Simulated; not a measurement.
# As2Al2Sr3, a composed functional: a self-consistent calculation at fixed positions

Program: an electronic-structure code (development build), plane waves with its own PAW datasets. The cell is a known structure type with other elements put in, then strained and with its atoms displaced. It was generated, and needn't be a real material.

## Input

Lengths are in Å, energies in eV and positions fractional. Keys for the starting density, mixing and convergence are left out.

```yaml
crystal:
  lattice:
    - [-0.046892, 0.134018, 4.992998]
    - [4.361321, 0.102182, -0.042349]
    - [2.430612, 9.729224, -2.249381]
  atoms:
    - { symbol: As, position: [0.365489, 0.601664, 0.697092] }
    - { symbol: As, position: [0.641153, 0.316094, 0.309108] }
    - { symbol: Al, position: [0.400068, 0.073977, 0.870566] }
    - { symbol: Al, position: [0.545364, 0.995347, 0.104822] }
    - { symbol: Sr, position: [0.980463, 0.456751, 0.987815] }
    - { symbol: Sr, position: [0.209721, 0.801604, 0.382717] }
    - { symbol: Sr, position: [0.757552, 0.16964, 0.619492] }
kpoints:
  mp_grid: { grid: [4, 4, 2], shift: [0.5, 0.5, 0.5] }
magnetization:
  spin_polarized: false
scf:
  occupations: { method: fermi_dirac, width: 0.0585 }
  lower_state_search: "off"
hamiltonian:
  pseudopotentials: { kind: paw }
  xc: { exchange: r2scan, correlation: pbesol }
basis:
  ecutwfc: 500
```

## Result

- Free energy: -21515.3573 eV per cell, -3073.6225 eV per atom (its zero depends on the PAW datasets)
- Energy extrapolated to zero smearing: -21515.3302 eV per cell
- Valence electrons: 66
- k-points at the start of the run: 16
- Spin: not polarised

Electrons near each atom are the smooth valence density's integral over a sphere (radii in Å: As 1.40, Al 1.40, Sr 1.40). The spheres may overlap, only waves up to 11 Å⁻¹ are summed, and the values aren't ionic charges.

| Atom | Electrons |
|---|---|
| As 1 | 14.13 |
| As 2 | 14.02 |
| Al 3 | 2.09 |
| Al 4 | 1.98 |
| Sr 5 | 8.01 |
| Sr 6 | 8.01 |
| Sr 7 | 8.03 |

Long-wave Fourier components of the smooth valence density, as its integral over the cell times exp(-iG·r), in electrons:

| h k l | d, Å | Re | Im |
|---|---|---|---|
| 0 0 1 | 9.726 | -10.3 | 1.27 |
| 1 0 0 | 4.896 | -10.5 | 0.92 |
| 0 0 2 | 4.863 | -10.9 | 1.93 |
| 1 0 -1 | 4.768 | -0.87 | 0.88 |
| 0 1 1 | 4.295 | -11.7 | -5.19 |
| 0 1 0 | 4.209 | -13.0 | -5.71 |
| 1 0 1 | 4.062 | 18.1 | -0.84 |
| 1 0 -2 | 3.852 | 16.4 | -1.14 |
| 0 1 2 | 3.699 | 7.64 | 1.77 |
| 0 1 -1 | 3.540 | 6.32 | 3.48 |
| 1 -1 -1 | 3.316 | 24.5 | -4.69 |
| 1 1 0 | 3.247 | 24.5 | 5.07 |
| 0 0 3 | 3.242 | 29.2 | -0.18 |
| 1 0 2 | 3.153 | 14.6 | 2.33 |

This state isn't known to be the ground state.
